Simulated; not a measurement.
# Mn2As2Zn, r2SCAN: a self-consistent calculation at fixed positions

Program: an electronic-structure code (development build), plane waves with its own PAW datasets. The cell is strained, with displaced atoms. It was generated, and needn't be a real material.

## Input

Lengths are in Å, energies in eV and positions fractional. Keys for the starting density, mixing and convergence are left out.

```yaml
crystal:
  lattice:
    - [4.037145, 1.8e-05, -0.01572]
    - [-2.018557, 3.511902, 0.050233]
    - [-0.025204, 0.078448, 6.495687]
  atoms:
    - { symbol: Mn, position: [0.30615, 0.630626, 0.356128] }
    - { symbol: Mn, position: [0.690067, 0.349216, 0.645358] }
    - { symbol: As, position: [0.317705, 0.684106, 0.751926] }
    - { symbol: As, position: [0.694372, 0.395433, 0.264704] }
    - { symbol: Zn, position: [0.008845, 0.979124, 0.015701] }
kpoints:
  mp_grid: { grid: [5, 5, 3], shift: [0.5, 0.0, 0.5] }
magnetization:
  spin_polarized: false
scf:
  occupations: { method: fermi_dirac }
  lower_state_search: "off"
hamiltonian:
  pseudopotentials: { kind: paw }
  xc: r2scan
basis:
  ecutwfc: 500
```

## Result

- Free energy: -20859.6892 eV per cell, -4171.9378 eV per atom (its zero depends on the PAW datasets)
- Energy extrapolated to zero smearing: -20859.5671 eV per cell
- Valence electrons: 72
- k-points at the start of the run: 38
- Spin: not polarised

Electrons near each atom are the smooth valence density's integral over a sphere (radii in Å: Mn 1.40, As 1.40, Zn 1.40). The spheres may overlap, only waves up to 11 Å⁻¹ are summed, and the values aren't ionic charges.

| Atom | Electrons |
|---|---|
| Mn 1 | 14.59 |
| Mn 2 | 14.50 |
| As 3 | 14.24 |
| As 4 | 14.42 |
| Zn 5 | 10.93 |

Long-wave Fourier components of the smooth valence density, as its integral over the cell times exp(-iG·r), in electrons:

| h k l | d, Å | Re | Im |
|---|---|---|---|
| 0 0 1 | 6.494 | -7.13 | -0.94 |
| 0 1 0 | 3.511 | -18.6 | 3.66 |
| 1 0 0 | 3.500 | -7.32 | -0.29 |
| 1 -1 0 | 3.500 | -13.0 | -3.41 |
| 0 0 2 | 3.247 | -17.7 | 0.53 |
| 0 1 1 | 3.120 | 14.8 | 6.26 |
| 1 -1 -1 | 3.105 | 18.1 | 4.40 |
| 1 0 1 | 3.088 | 16.6 | -3.13 |
| 1 0 -1 | 3.074 | 10.1 | 0.43 |
| 0 1 -1 | 3.058 | 19.9 | -1.64 |
| 1 -1 1 | 3.057 | 11.9 | -6.33 |
| 0 1 2 | 2.413 | 7.69 | -5.11 |
| 1 -1 -2 | 2.403 | 31.2 | 1.57 |
| 1 0 2 | 2.387 | 29.5 | -2.51 |

This state isn't known to be the ground state.
